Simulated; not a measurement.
# TmH2, PBE: a self-consistent calculation at fixed positions

Program: an electronic-structure code (development build), plane waves with its own PAW datasets. The cell is strained, with displaced atoms. It was generated, and needn't be a real material.

## Input

Lengths are in Å, energies in eV and positions fractional. Keys for the starting density, mixing and convergence are left out.

```yaml
crystal:
  lattice:
    - [0.038427, 2.568461, 2.568981]
    - [2.52378, 0.044898, 2.562511]
    - [2.569893, 2.608103, -0.001215]
  atoms:
    - { symbol: Tm, position: [0.993898, 0.957759, 0.996213], spin: 2, spin_axis: [1.0, 0.0, 0.0] }
    - { symbol: H, position: [0.246051, 0.2308, 0.292489] }
    - { symbol: H, position: [0.706573, 0.783859, 0.754606] }
kpoints:
  mp_grid: { grid: [6, 6, 6], shift: [0.5, 0.0, 0.0] }
magnetization:
  noncollinear: true
  spin_orbit: false
  spin_spiral: { q: [0.5, 0.0, 0.0] }
scf:
  occupations: { method: fermi_dirac, width: 0.0132 }
hamiltonian:
  pseudopotentials: { kind: paw }
  xc: pbe
basis:
  ecutwfc: 420
```

## Result

- Free energy: -12944.9867 eV per cell, -4314.9956 eV per atom (its zero depends on the PAW datasets)
- Energy extrapolated to zero smearing: -12944.9857 eV per cell
- Valence electrons: 25
- k-points at the start of the run: 108
- Spin: spinor wavefunctions

Electrons near each atom are the smooth valence density's integral over a sphere (radii in Å: Tm 1.40, H 0.66). The spheres may overlap, only waves up to 11 Å⁻¹ are summed, and the values aren't ionic charges. The spin moments are the program's own, under a smooth weight round each atom that overlaps its neighbours', so an atom can show some of a neighbour's spin and they needn't add up to the total. Each is in the spiral's frame at its atom.

| Atom | Electrons | Spin moment (x, y, z), μB |
|---|---|---|
| Tm 1 | 20.92 | 1.39, 0.00, 0.00 |
| H 2 | 0.71 | 0.02, -0.02, 0.00 |
| H 3 | 0.70 | 0.01, 0.01, 0.00 |

Long-wave Fourier components of the smooth valence density, as its integral over the cell times exp(-iG·r), in electrons:

| h k l | d, Å | Re | Im |
|---|---|---|---|
| 0 0 1 | 2.982 | 15.5 | 0.39 |
| 1 1 1 | 2.980 | 15.0 | 5.03 |
| 1 0 0 | 2.920 | 15.3 | 0.57 |
| 0 1 0 | 2.910 | 15.2 | 4.04 |
| 1 1 0 | 2.566 | 12.3 | 4.14 |
| 1 0 1 | 2.565 | 12.9 | 0.89 |
| 0 1 1 | 2.527 | 12.2 | 4.31 |
| 1 1 2 | 1.831 | 10.8 | 3.48 |
| 2 1 1 | 1.816 | 10.6 | 3.84 |
| 0 1 -1 | 1.812 | 11.0 | 2.59 |
| 1 0 -1 | 1.803 | 11.2 | 0.40 |
| 1 2 1 | 1.798 | 9.42 | 5.72 |
| 1 -1 0 | 1.771 | 10.7 | -2.15 |
| 2 1 2 | 1.559 | 7.79 | 3.28 |

This state isn't known to be the ground state. An open f shell has many self-consistent states, and a run often ends in a higher one.
